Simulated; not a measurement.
# P2S7TaCs, r2SCAN: a self-consistent calculation at fixed positions

Program: an electronic-structure code (development build), plane waves with its own PAW datasets. The cell is a known structure type with other elements put in, then strained and with its atoms displaced. It was generated, and needn't be a real material.

## Input

Lengths are in Å, energies in eV and positions fractional. Keys for the starting density, mixing and convergence are left out.

```yaml
crystal:
  lattice:
    - [4.001133, 4.653947, -0.001155]
    - [4.158868, -4.796492, -0.12963]
    - [1.008469, -0.105754, -6.672569]
  atoms:
    - { symbol: P, position: [0.953984, 0.664199, 0.583772] }
    - { symbol: P, position: [0.337166, 0.080073, 0.41114] }
    - { symbol: S, position: [0.689361, 0.603193, 0.801695] }
    - { symbol: S, position: [0.378549, 0.344552, 0.225233] }
    - { symbol: S, position: [0.847957, 0.491817, 0.317835] }
    - { symbol: S, position: [0.480833, 0.171489, 0.646259] }
    - { symbol: S, position: [0.182617, 0.546169, 0.733886] }
    - { symbol: S, position: [0.431312, 0.806021, 0.28774] }
    - { symbol: S, position: [0.014601, 0.996717, 0.447518] }
    - { symbol: Ta, position: [0.495511, 0.493673, 0.478653] }
    - { symbol: Cs, position: [0.889033, 0.115182, 0.974331] }
kpoints:
  mp_grid: { grid: [3, 3, 3], shift: [0.0, 0.5, 0.0] }
magnetization:
  spin_polarized: false
scf:
  occupations: { method: cold, width: 0.0176 }
hamiltonian:
  pseudopotentials: { kind: paw }
  xc: r2scan
basis:
  ecutwfc: 500
```

## Result

- Free energy: -23493.7937 eV per cell, -2135.7994 eV per atom (its zero depends on the PAW datasets)
- Energy extrapolated to zero smearing: -23493.7935 eV per cell
- Valence electrons: 74
- k-points at the start of the run: 14
- Spin: not polarised

Electrons near each atom are the smooth valence density's integral over a sphere (radii in Å: P 1.39, S 1.32, Ta 1.40, Cs 1.40). The spheres may overlap, only waves up to 11 Å⁻¹ are summed, and the values aren't ionic charges.

| Atom | Electrons |
|---|---|
| P 1 | 5.31 |
| P 2 | 5.99 |
| S 3 | 5.46 |
| S 4 | 5.86 |
| S 5 | 5.40 |
| S 6 | 5.79 |
| S 7 | 5.60 |
| S 8 | 5.56 |
| S 9 | 5.68 |
| Ta 10 | 11.83 |
| Cs 11 | 6.70 |

Long-wave Fourier components of the smooth valence density, as its integral over the cell times exp(-iG·r), in electrons:

| h k l | d, Å | Re | Im |
|---|---|---|---|
| 0 0 1 | 6.654 | -20.1 | -2.81 |
| 0 1 0 | 6.216 | -11.9 | -2.87 |
| 1 0 0 | 6.037 | -8.99 | -0.55 |
| 0 1 1 | 4.910 | 5.83 | -5.46 |
| 1 0 1 | 4.729 | 6.23 | 10.6 |
| 1 -1 0 | 4.722 | 11.4 | -5.50 |
| 1 0 -1 | 4.251 | 12.4 | 1.50 |
| 0 1 -1 | 4.247 | 8.98 | 0.08 |
| 1 1 0 | 4.023 | 6.55 | 0.49 |
| 1 -1 -1 | 3.900 | -6.21 | 12.7 |
| 1 -1 1 | 3.804 | -6.38 | 8.65 |
| 1 1 1 | 3.725 | -8.91 | -3.68 |
| 0 0 2 | 3.327 | 0.68 | 6.14 |
| 1 1 -1 | 3.216 | 2.80 | 0.84 |

This state isn't known to be the ground state.
